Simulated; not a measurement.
# Tb4Ga3, PBE: a self-consistent calculation at fixed positions

Program: an electronic-structure code (development build), plane waves with its own PAW datasets. The cell is a crystal's, with a point defect. It was generated, and needn't be a real material.

## Input

Lengths are in Å, energies in eV and positions fractional. Keys for the starting density, mixing and convergence are left out.

```yaml
crystal:
  lattice:
    - [4.306364, -4.6e-05, 4.0e-06]
    - [2.153236, -5.42021, -4.067642]
    - [-2.153243, 5.420253, -4.067703]
  atoms:
    - { symbol: Tb, position: [0.181163, 0.705641, 0.038621] }
    - { symbol: Tb, position: [0.069923, 0.212995, 0.539263] }
    - { symbol: Tb, position: [0.8429, 0.741393, 0.474292] }
    - { symbol: Tb, position: [0.859443, 0.31416, 0.96259] }
    - { symbol: Ga, position: [0.445397, 0.418285, 0.274512] }
    - { symbol: Ga, position: [0.442741, 0.926647, 0.845023] }
    - { symbol: Ga, position: [0.508203, 0.600146, 0.69904] }
kpoints:
  mp_grid: { grid: [5, 3, 3], shift: [0.5, 0.5, 0.5] }
magnetization:
  spin_polarized: false
scf:
  occupations: { method: fermi_dirac }
  lower_state_search: "off"
hamiltonian:
  pseudopotentials: { kind: paw }
  xc: pbe
basis:
  ecutwfc: 420
```

## Result

- Free energy: -51105.3535 eV per cell, -7300.7648 eV per atom (its zero depends on the PAW datasets)
- Energy extrapolated to zero smearing: -51103.7440 eV per cell
- Valence electrons: 115
- k-points at the start of the run: 23
- Spin: not polarised

Electrons near each atom are the smooth valence density's integral over a sphere (radii in Å: Tb 1.40, Ga 1.40). The spheres may overlap, only waves up to 11 Å⁻¹ are summed, and the values aren't ionic charges.

| Atom | Electrons |
|---|---|
| Tb 1 | 16.91 |
| Tb 2 | 16.84 |
| Tb 3 | 16.89 |
| Tb 4 | 16.92 |
| Ga 5 | 12.08 |
| Ga 6 | 12.21 |
| Ga 7 | 12.39 |

Long-wave Fourier components of the smooth valence density, as its integral over the cell times exp(-iG·r), in electrons:

| h k l | d, Å | Re | Im |
|---|---|---|---|
| 0 0 1 | 6.507 | 0.96 | 10.7 |
| 0 1 0 | 6.507 | -17.7 | 7.57 |
| 0 1 -1 | 5.420 | 0.08 | -8.73 |
| 0 1 1 | 4.068 | -5.14 | 10.8 |
| 1 1 -1 | 4.002 | -6.32 | 4.39 |
| 1 0 0 | 4.002 | 4.99 | -2.84 |
| 1 0 -1 | 3.806 | -3.06 | -3.45 |
| 1 1 0 | 3.806 | 9.66 | -15.8 |
| 0 1 -2 | 3.302 | 3.60 | -7.93 |
| 0 2 -1 | 3.302 | -1.85 | 12.5 |
| 0 0 2 | 3.253 | 24.2 | 3.89 |
| 0 2 0 | 3.253 | -28.6 | 2.10 |
| 1 1 -2 | 3.115 | -9.98 | 5.44 |
| 1 2 -1 | 3.115 | 5.18 | 14.9 |

This state isn't known to be the ground state.
